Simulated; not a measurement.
# CB2TbNi2, PBE: a self-consistent calculation at fixed positions

Program: an electronic-structure code (development build), plane waves with its own PAW datasets. The cell is strained, with displaced atoms. It was generated, and needn't be a real material.

## Input

Lengths are in Å, energies in eV and positions fractional. Keys for the starting density, mixing and convergence are left out.

```yaml
crystal:
  lattice:
    - [0.011876, 3.694623, -0.045075]
    - [3.576124, 0.011876, -0.110269]
    - [1.956384, 1.919627, -5.426518]
  atoms:
    - { symbol: C, position: [0.966256, 0.962212, 0.037945] }
    - { symbol: B, position: [0.151825, 0.109064, 0.706413] }
    - { symbol: B, position: [0.840341, 0.875895, 0.274226] }
    - { symbol: Tb, position: [0.510172, 0.464488, 0.000448] }
    - { symbol: Ni, position: [0.788914, 0.285074, 0.508295] }
    - { symbol: Ni, position: [0.220302, 0.749838, 0.522212] }
kpoints:
  mp_grid: { grid: [5, 5, 4], shift: [0.0, 0.0, 0.0] }
magnetization:
  spin_polarized: false
scf:
  occupations: { method: fermi_dirac }
  lower_state_search: "off"
hamiltonian:
  pseudopotentials: { kind: paw }
  xc: pbe
basis:
  ecutwfc: 420
```

## Result

- Free energy: -22181.8934 eV per cell, -3696.9822 eV per atom (its zero depends on the PAW datasets)
- Energy extrapolated to zero smearing: -22181.4724 eV per cell
- Valence electrons: 65
- k-points at the start of the run: 51
- Spin: not polarised

Electrons near each atom are the smooth valence density's integral over a sphere (radii in Å: C 1.06, B 1.15, Tb 1.40, Ni 1.38). The spheres may overlap, only waves up to 11 Å⁻¹ are summed, and the values aren't ionic charges.

| Atom | Electrons |
|---|---|
| C 1 | 4.27 |
| B 2 | 2.97 |
| B 3 | 3.73 |
| Tb 4 | 16.92 |
| Ni 5 | 17.96 |
| Ni 6 | 18.01 |

Long-wave Fourier components of the smooth valence density, as its integral over the cell times exp(-iG·r), in electrons:

| h k l | d, Å | Re | Im |
|---|---|---|---|
| 0 0 1 | 5.340 | -14.4 | 2.21 |
| 1 0 1 | 3.517 | -12.8 | 1.60 |
| 1 0 0 | 3.465 | -2.06 | 1.33 |
| 0 1 1 | 3.451 | -6.25 | -3.08 |
| 0 1 0 | 3.326 | -10.4 | -1.66 |
| 0 0 2 | 2.670 | 35.4 | -6.31 |
| 0 1 2 | 2.602 | -10.6 | -3.03 |
| 1 0 2 | 2.595 | -6.94 | -0.91 |
| 1 1 1 | 2.574 | -9.21 | 7.94 |
| 1 -1 0 | 2.561 | -11.0 | -4.97 |
| 1 0 -1 | 2.533 | -16.5 | 1.22 |
| 0 1 -1 | 2.448 | -5.57 | -1.24 |
| 1 1 2 | 2.376 | 32.5 | -6.36 |
| 1 -1 -1 | 2.333 | 32.7 | 2.07 |

This state isn't known to be the ground state.
